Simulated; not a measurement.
# NdKSe2, r2SCAN: a self-consistent calculation at fixed positions

Program: an electronic-structure code (development build), plane waves with its own PAW datasets. The cell is a known structure type with other elements put in, at an estimated volume. It was generated, and needn't be a real material.

## Input

Lengths are in Å, energies in eV and positions fractional. Keys for the starting density, mixing and convergence are left out.

```yaml
crystal:
  lattice:
    - [4.214639, 0.0, 0.0]
    - [-2.107319, 3.649986, 0.0]
    - [-2.107319, 1.216662, 7.480575]
  atoms:
    - { symbol: Nd, position: [0.5, 0.5, 0.5] }
    - { symbol: K, position: [0.0, 0.0, 0.0] }
    - { symbol: Se, position: [0.23536, 0.76464, 0.70608] }
    - { symbol: Se, position: [0.76464, 0.23536, 0.29392] }
kpoints:
  mp_grid: { grid: [5, 5, 3], shift: [0.5, 0.5, 0.0] }
magnetization:
  spin_polarized: false
scf:
  occupations: { method: fermi_dirac }
  lower_state_search: standard
hamiltonian:
  pseudopotentials: { kind: paw }
  xc: r2scan
basis:
  ecutwfc: 500
```

## Result

- Free energy: -19849.0686 eV per cell, -4962.2672 eV per atom (its zero depends on the PAW datasets)
- Energy extrapolated to zero smearing: -19848.8905 eV per cell
- Valence electrons: 55
- k-points at the start of the run: 24
- Spin: not polarised

Electrons near each atom are the smooth valence density's integral over a sphere (radii in Å: Nd 1.40, K 1.40, Se 1.40). The spheres may overlap, only waves up to 11 Å⁻¹ are summed, and the values aren't ionic charges.

| Atom | Electrons |
|---|---|
| Nd 1 | 11.50 |
| K 2 | 7.83 |
| Se 3 | 15.19 |
| Se 4 | 15.19 |

Long-wave Fourier components of the smooth valence density, as its integral over the cell times exp(-iG·r), in electrons:

| h k l | d, Å | Re | Im |
|---|---|---|---|
| 0 0 1 | 7.481 | -12.3 | 0.00 |
| 0 0 2 | 3.740 | -6.99 | 0.00 |
| 1 -1 -1 | 3.603 | 0.17 | 0.00 |
| 0 1 0 | 3.603 | 0.17 | 0.00 |
| 1 0 0 | 3.603 | 0.17 | 0.00 |
| 0 1 1 | 3.471 | -10.2 | 0.00 |
| 1 -1 0 | 3.471 | -10.2 | 0.00 |
| 1 0 -1 | 3.471 | -10.2 | 0.00 |
| 0 1 -1 | 3.059 | 32.6 | 0.00 |
| 1 -1 -2 | 3.059 | 32.6 | 0.00 |
| 1 0 1 | 3.059 | 32.6 | 0.00 |
| 0 1 2 | 2.832 | 8.06 | 0.00 |
| 1 0 -2 | 2.832 | 8.06 | 0.00 |
| 1 -1 1 | 2.832 | 8.06 | 0.00 |

This state isn't known to be the ground state.
